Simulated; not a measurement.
# Cs2InNaF6, PBE: a self-consistent calculation at fixed positions

Program: an electronic-structure code (development build), plane waves with its own PAW datasets. The cell is a slab in vacuum. It was generated, and needn't be a real material.

## Input

Lengths are in Å, energies in eV and positions fractional. Keys for the starting density, mixing and convergence are left out.

```yaml
crystal:
  lattice:
    - [8.946987, 0.0, 0.0]
    - [0.041962, 6.367401, 0.0]
    - [0.0, 0.0, 20.28905217]
  atoms:
    - { symbol: Cs, position: [0.632867, 0.896009, 0.54213835] }
    - { symbol: Cs, position: [0.134615, 0.889892, 0.54033325] }
    - { symbol: In, position: [0.388417, 0.381413, 0.54271107] }
    - { symbol: Na, position: [0.885572, 0.384267, 0.53997196] }
    - { symbol: F, position: [0.618515, 0.385815, 0.53756136] }
    - { symbol: F, position: [0.384693, 0.614203, 0.46772818] }
    - { symbol: F, position: [0.156121, 0.382508, 0.54076746] }
    - { symbol: F, position: [0.886664, 0.65777, 0.45747895] }
    - { symbol: F, position: [0.88144, 0.115863, 0.45728894] }
    - { symbol: F, position: [0.387367, 0.156375, 0.4702164] }
kpoints:
  mp_grid: { grid: [2, 3, 1], shift: [0.0, 0.5, 0.0] }
magnetization:
  spin_polarized: false
scf:
  occupations: { method: fermi_dirac }
hamiltonian:
  pseudopotentials: { kind: paw }
  xc: pbe
basis:
  ecutwfc: 420
```

## Result

- Free energy: -23279.0308 eV per cell, -2327.9031 eV per atom (its zero depends on the PAW datasets)
- Energy extrapolated to zero smearing: -23278.9227 eV per cell
- Valence electrons: 82
- k-points at the start of the run: 4
- Spin: not polarised

Electrons near each atom are the smooth valence density's integral over a sphere (radii in Å: Cs 1.40, In 1.40, Na 1.40, F 0.96). The spheres may overlap, only waves up to 11 Å⁻¹ are summed, and the values aren't ionic charges.

| Atom | Electrons |
|---|---|
| Cs 1 | 6.67 |
| Cs 2 | 6.67 |
| In 3 | 11.54 |
| Na 4 | 8.22 |
| F 5 | 6.66 |
| F 6 | 6.63 |
| F 7 | 6.66 |
| F 8 | 6.54 |
| F 9 | 6.55 |
| F 10 | 6.65 |

Long-wave Fourier components of the smooth valence density, as its integral over the cell times exp(-iG·r), in electrons:

| h k l | d, Å | Re | Im |
|---|---|---|---|
| 0 0 1 | 20.289 | -78.6 | 6.45 |
| 0 0 2 | 10.145 | 68.9 | -11.7 |
| 1 0 0 | 8.947 | -4.02 | -2.99 |
| 1 0 1 | 8.186 | 5.66 | 1.05 |
| 1 0 -1 | 8.186 | 2.24 | 4.82 |
| 0 0 3 | 6.763 | -54.6 | 14.9 |
| 1 0 2 | 6.710 | -6.83 | 0.58 |
| 1 0 -2 | 6.710 | -0.70 | -6.15 |
| 0 1 0 | 6.367 | -13.8 | -13.5 |
| 0 1 1 | 6.075 | 16.9 | 9.67 |
| 0 1 -1 | 6.075 | 9.87 | 16.6 |
| 1 0 3 | 5.395 | 7.38 | -1.57 |
| 1 0 -3 | 5.395 | -0.25 | 6.78 |
| 0 1 2 | 5.393 | -19.0 | -5.25 |

This state isn't known to be the ground state.
